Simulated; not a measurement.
# SnI3Be, PBE: a self-consistent calculation at fixed positions

Program: an electronic-structure code (development build), plane waves with its own PAW datasets. The cell is a known structure type with other elements put in, at an estimated volume. It was generated, and needn't be a real material.

## Input

Lengths are in Å, energies in eV and positions fractional. Keys for the starting density, mixing and convergence are left out.

```yaml
crystal:
  lattice:
    - [6.205004, 0.0, 0.0]
    - [0.0, 6.205004, 0.0]
    - [0.0, 0.0, 6.205004]
  atoms:
    - { symbol: Sn, position: [0.5, 0.5, 0.5] }
    - { symbol: I, position: [0.0, 0.5, 0.5] }
    - { symbol: I, position: [0.5, 0.0, 0.5] }
    - { symbol: I, position: [0.5, 0.5, 0.0] }
    - { symbol: Be, position: [0.0, 0.0, 0.0] }
kpoints:
  mp_grid: { grid: [3, 3, 3], shift: [0.0, 0.0, 0.0] }
magnetization:
  spin_polarized: false
scf:
  occupations: { method: fermi_dirac, width: 0.0157 }
  lower_state_search: "off"
hamiltonian:
  pseudopotentials: { kind: paw }
  xc: pbe
basis:
  ecutwfc: 420
```

## Result

- Free energy: -28653.4814 eV per cell, -5730.6963 eV per atom (its zero depends on the PAW datasets)
- Energy extrapolated to zero smearing: -28653.4763 eV per cell
- Valence electrons: 67
- k-points at the start of the run: 4
- Spin: not polarised

Electrons near each atom are the smooth valence density's integral over a sphere (radii in Å: Sn 1.40, I 1.40, Be 1.31). The spheres may overlap, only waves up to 11 Å⁻¹ are summed, and the values aren't ionic charges.

| Atom | Electrons |
|---|---|
| Sn 1 | 11.98 |
| I 2 | 15.03 |
| I 3 | 15.03 |
| I 4 | 15.03 |
| Be 5 | 0.87 |

Long-wave Fourier components of the smooth valence density, as its integral over the cell times exp(-iG·r), in electrons:

| h k l | d, Å | Re | Im |
|---|---|---|---|
| 0 0 1 | 6.205 | -25.4 | 0.00 |
| 0 1 0 | 6.205 | -25.4 | 0.00 |
| 1 0 0 | 6.205 | -25.4 | 0.00 |
| 0 1 1 | 4.388 | -1.96 | 0.00 |
| 0 1 -1 | 4.388 | -1.96 | 0.00 |
| 1 0 1 | 4.388 | -1.96 | 0.00 |
| 1 0 -1 | 4.388 | -1.96 | 0.00 |
| 1 1 0 | 4.388 | -1.96 | 0.00 |
| 1 -1 0 | 4.388 | -1.96 | 0.00 |
| 1 1 1 | 3.583 | 26.0 | 0.00 |
| 1 1 -1 | 3.583 | 26.0 | 0.00 |
| 1 -1 1 | 3.583 | 26.0 | 0.00 |
| 1 -1 -1 | 3.583 | 26.0 | 0.00 |
| 0 0 2 | 3.103 | 39.8 | 0.00 |

This state isn't known to be the ground state.
